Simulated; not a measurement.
# S6O2N4K, PBE: a self-consistent calculation at fixed positions

Program: an electronic-structure code (development build), plane waves with its own PAW datasets. The cell is a crystal's, with a point defect. It was generated, and needn't be a real material.

## Input

Lengths are in Å, energies in eV and positions fractional. Keys for the starting density, mixing and convergence are left out.

```yaml
crystal:
  lattice:
    - [4.08454, 4.998425, 0.010925]
    - [4.111792, -5.020915, -0.036968]
    - [3.337735, -0.042, -6.910394]
  atoms:
    - { symbol: S, position: [0.441856, 0.268271, 0.784626] }
    - { symbol: S, position: [0.268042, 0.43658, 0.287456] }
    - { symbol: O, position: [0.215806, 0.171634, 0.985026] }
    - { symbol: O, position: [0.180093, 0.222194, 0.47938] }
    - { symbol: S, position: [0.451661, 0.966094, 0.673426] }
    - { symbol: S, position: [0.964272, 0.443649, 0.172785] }
    - { symbol: "N", position: [0.609948, 0.837899, 0.803636] }
    - { symbol: "N", position: [0.833421, 0.608529, 0.302739] }
    - { symbol: S, position: [0.738853, 0.995417, 0.906121] }
    - { symbol: S, position: [0.994439, 0.742128, 0.406643] }
    - { symbol: "N", position: [0.675697, 0.242545, 0.861571] }
    - { symbol: "N", position: [0.247141, 0.679588, 0.362953] }
    - { symbol: K, position: [0.574627, 0.181472, 0.23646] }
kpoints:
  mp_grid: { grid: [3, 3, 3], shift: [0.5, 0.5, 0.5] }
magnetization:
  spin_polarized: false
scf:
  occupations: { method: fermi_dirac }
  lower_state_search: "off"
hamiltonian:
  pseudopotentials: { kind: paw }
  xc: pbe
basis:
  ecutwfc: 420
```

## Result

- Free energy: -9613.1262 eV per cell, -739.4712 eV per atom (its zero depends on the PAW datasets)
- Energy extrapolated to zero smearing: -9613.0220 eV per cell
- Valence electrons: 77
- k-points at the start of the run: 14
- Spin: not polarised

Electrons near each atom are the smooth valence density's integral over a sphere (radii in Å: S 1.32, O 0.95, N 1.02, K 1.40). The spheres may overlap, only waves up to 11 Å⁻¹ are summed, and the values aren't ionic charges.

| Atom | Electrons |
|---|---|
| S 1 | 5.84 |
| S 2 | 6.07 |
| O 3 | 5.59 |
| O 4 | 5.69 |
| S 5 | 5.38 |
| S 6 | 5.34 |
| N 7 | 4.89 |
| N 8 | 4.80 |
| S 9 | 5.92 |
| S 10 | 5.75 |
| N 11 | 4.95 |
| N 12 | 4.83 |
| K 13 | 7.95 |

Long-wave Fourier components of the smooth valence density, as its integral over the cell times exp(-iG·r), in electrons:

| h k l | d, Å | Re | Im |
|---|---|---|---|
| 0 0 1 | 6.899 | 0.63 | -7.80 |
| 0 1 0 | 5.939 | 3.62 | -13.1 |
| 1 0 0 | 5.934 | -6.57 | -2.71 |
| 0 1 1 | 5.602 | 7.49 | 7.55 |
| 1 0 1 | 5.550 | -11.0 | -4.35 |
| 1 -1 0 | 5.009 | -6.52 | -4.29 |
| 1 1 1 | 4.075 | 5.82 | -0.05 |
| 1 -1 -1 | 4.072 | 5.17 | -2.11 |
| 1 -1 1 | 4.035 | -6.28 | 6.73 |
| 1 0 -1 | 3.882 | -0.23 | 19.9 |
| 0 1 -1 | 3.867 | 3.84 | -22.8 |
| 1 1 0 | 3.685 | -15.7 | 9.88 |
| 0 1 2 | 3.595 | 2.18 | -3.07 |
| 1 0 2 | 3.568 | 11.1 | -10.2 |

This state isn't known to be the ground state.
